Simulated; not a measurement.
# PdH, PBE: a self-consistent calculation at fixed positions

Program: an electronic-structure code (development build), plane waves with its own PAW datasets. The cell matches entry 1539199 of the Crystallography Open Database, at 0.953 times its volume per atom.

## Input

Lengths are in Å, energies in eV and positions fractional. Keys for the starting density, mixing and convergence are left out.

```yaml
crystal:
  lattice:
    - [0.0, 2.009876, 2.009876]
    - [2.009876, 0.0, 2.009876]
    - [2.009876, 2.009876, 0.0]
  atoms:
    - { symbol: Pd, position: [0.0, 0.0, 0.0] }
    - { symbol: H, position: [0.5, 0.5, 0.5] }
kpoints:
  mp_grid: { grid: [8, 8, 8], shift: [0.0, 0.0, 0.0] }
magnetization:
  spin_polarized: false
scf:
  occupations: { method: fermi_dirac }
  lower_state_search: "off"
hamiltonian:
  pseudopotentials: { kind: paw }
  xc: pbe
basis:
  ecutwfc: 420
```

## Result

- Free energy: -6988.7847 eV per cell, -3494.3924 eV per atom (its zero depends on the PAW datasets)
- Energy extrapolated to zero smearing: -6988.7759 eV per cell
- Valence electrons: 19
- k-points at the start of the run: 29
- Spin: not polarised

Electrons near each atom are the smooth valence density's integral over a sphere (radii in Å: Pd 1.40, H 0.66). The spheres may overlap, only waves up to 11 Å⁻¹ are summed, and the values aren't ionic charges.

| Atom | Electrons |
|---|---|
| Pd 1 | 17.55 |
| H 2 | 0.63 |

Long-wave Fourier components of the smooth valence density, as its integral over the cell times exp(-iG·r), in electrons:

| h k l | d, Å | Re | Im |
|---|---|---|---|
| 0 0 1 | 2.321 | 8.59 | 0.00 |
| 0 1 0 | 2.321 | 8.59 | 0.00 |
| 1 0 0 | 2.321 | 8.59 | 0.00 |
| 1 1 1 | 2.321 | 8.59 | 0.00 |
| 0 1 1 | 2.010 | 7.85 | 0.00 |
| 1 0 1 | 2.010 | 7.85 | 0.00 |
| 1 1 0 | 2.010 | 7.85 | 0.00 |
| 0 1 -1 | 1.421 | 3.85 | 0.00 |
| 1 0 -1 | 1.421 | 3.85 | 0.00 |
| 1 1 2 | 1.421 | 3.85 | 0.00 |
| 1 -1 0 | 1.421 | 3.85 | 0.00 |
| 1 2 1 | 1.421 | 3.85 | 0.00 |
| 2 1 1 | 1.421 | 3.85 | 0.00 |
| 0 1 2 | 1.212 | 2.01 | 0.00 |

This state isn't known to be the ground state.
